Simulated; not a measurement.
# Rh3Sc, r2SCAN: a self-consistent calculation at fixed positions

Program: an electronic-structure code (development build), plane waves with its own PAW datasets. The cell matches entry 2310176 of the Crystallography Open Database, at 1.006 times its volume per atom.

## Input

Lengths are in Å, energies in eV and positions fractional. Keys for the starting density, mixing and convergence are left out.

```yaml
crystal:
  lattice:
    - [3.90773259, 0.0, 0.0]
    - [0.0, 3.90773259, 0.0]
    - [0.0, 0.0, 3.90773259]
  atoms:
    - { symbol: Rh, position: [0.0, 0.5, 0.5] }
    - { symbol: Rh, position: [0.5, 0.0, 0.5] }
    - { symbol: Rh, position: [0.5, 0.5, 0.0] }
    - { symbol: Sc, position: [0.0, 0.0, 0.0] }
kpoints:
  mp_grid: { grid: [5, 5, 5], shift: [0.5, 0.5, 0.5] }
magnetization:
  spin_polarized: false
scf:
  occupations: { method: fermi_dirac }
  lower_state_search: "off"
hamiltonian:
  pseudopotentials: { kind: paw }
  xc: r2scan
basis:
  ecutwfc: 500
```

## Result

- Free energy: -21389.0886 eV per cell, -5347.2721 eV per atom (its zero depends on the PAW datasets)
- Energy extrapolated to zero smearing: -21389.0371 eV per cell
- Valence electrons: 62
- k-points at the start of the run: 10
- Spin: not polarised

Electrons near each atom are the smooth valence density's integral over a sphere (radii in Å: Rh 1.40, Sc 1.40). The spheres may overlap, only waves up to 11 Å⁻¹ are summed, and the values aren't ionic charges.

| Atom | Electrons |
|---|---|
| Rh 1 | 16.39 |
| Rh 2 | 16.39 |
| Rh 3 | 16.39 |
| Sc 4 | 9.84 |

Long-wave Fourier components of the smooth valence density, as its integral over the cell times exp(-iG·r), in electrons:

| h k l | d, Å | Re | Im |
|---|---|---|---|
| 0 0 1 | 3.908 | -5.14 | 0.00 |
| 0 1 0 | 3.908 | -5.14 | 0.00 |
| 1 0 0 | 3.908 | -5.14 | 0.00 |
| 0 1 1 | 2.763 | -4.10 | 0.00 |
| 0 1 -1 | 2.763 | -4.10 | 0.00 |
| 1 0 1 | 2.763 | -4.10 | 0.00 |
| 1 0 -1 | 2.763 | -4.10 | 0.00 |
| 1 1 0 | 2.763 | -4.10 | 0.00 |
| 1 -1 0 | 2.763 | -4.10 | 0.00 |
| 1 1 1 | 2.256 | 28.4 | 0.00 |
| 1 1 -1 | 2.256 | 28.4 | 0.00 |
| 1 -1 1 | 2.256 | 28.4 | 0.00 |
| 1 -1 -1 | 2.256 | 28.4 | 0.00 |
| 0 0 2 | 1.954 | 23.2 | 0.00 |

This state isn't known to be the ground state.
